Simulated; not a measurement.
# Re2O4, r2SCAN +U: a self-consistent calculation at fixed positions

Program: an electronic-structure code (development build), plane waves with its own PAW datasets. The cell is a known structure type with other elements put in, at an estimated volume. It was generated, and needn't be a real material.

## Input

Lengths are in Å, energies in eV and positions fractional. Keys for the starting density, mixing and convergence are left out.

```yaml
crystal:
  lattice:
    - [4.72051656, 0.0, 0.0]
    - [0.0, 4.72051656, 0.0]
    - [0.0, 0.0, 3.10303948]
  atoms:
    - { symbol: Re, position: [0.0, 0.0, 0.0], spin: 3.0 }
    - { symbol: Re, position: [0.5, 0.5, 0.5], spin: -3.0 }
    - { symbol: O, position: [0.304, 0.304, 0.0] }
    - { symbol: O, position: [0.696, 0.696, 0.0] }
    - { symbol: O, position: [0.804, 0.196, 0.5] }
    - { symbol: O, position: [0.196, 0.804, 0.5] }
kpoints:
  mp_grid: { grid: [4, 4, 6], shift: [0.5, 0.5, 0.5] }
magnetization:
  spin_polarized: true
scf:
  occupations: { method: fermi_dirac }
hamiltonian:
  pseudopotentials: { kind: paw }
  xc: r2scan
  hubbard:
    projectors: all-electron-ortho-atomic
    sites: [{ species: Re, l: d, u_eff: 3.15 }]
basis:
  ecutwfc: 500
```

## Result

- Free energy: -24029.6543 eV per cell, -4004.9424 eV per atom (its zero depends on the PAW datasets)
- Energy extrapolated to zero smearing: -24029.6543 eV per cell
- Valence electrons: 54
- k-points at the start of the run: 18
- Spin: collinear
- Total spin moment of the cell: about 0.0 μB

Electrons near each atom are the smooth valence density's integral over a sphere (radii in Å: Re 1.40, O 0.95). The spheres may overlap, only waves up to 11 Å⁻¹ are summed, and the values aren't ionic charges. The spin moments are the program's own, from other spheres that don't overlap.

| Atom | Electrons | Spin moment, μB |
|---|---|---|
| Re 1 | 13.86 | 1.51 |
| Re 2 | 13.86 | -1.51 |
| O 3 | 5.84 | -0.06 |
| O 4 | 5.84 | -0.06 |
| O 5 | 5.84 | 0.06 |
| O 6 | 5.84 | 0.06 |

Long-wave Fourier components of the smooth valence density, as its integral over the cell times exp(-iG·r), in electrons:

| h k l | d, Å | Re | Im |
|---|---|---|---|
| 1 1 0 | 3.338 | 19.8 | 0.00 |
| 1 -1 0 | 3.338 | 19.8 | 0.00 |
| 0 1 1 | 2.593 | 8.35 | 0.00 |
| 0 1 -1 | 2.593 | 8.35 | 0.00 |
| 1 0 1 | 2.593 | 8.35 | 0.00 |
| 1 0 -1 | 2.593 | 8.35 | 0.00 |
| 0 2 0 | 2.360 | 0.69 | 0.00 |
| 2 0 0 | 2.360 | 0.69 | 0.00 |
| 1 1 1 | 2.273 | -12.7 | 0.00 |
| 1 1 -1 | 2.273 | -12.7 | 0.00 |
| 1 -1 1 | 2.273 | 12.7 | 0.00 |
| 1 -1 -1 | 2.273 | 12.7 | 0.00 |
| 1 2 0 | 2.111 | 7.77 | 0.00 |
| 1 -2 0 | 2.111 | -7.77 | 0.00 |

This state isn't known to be the ground state.
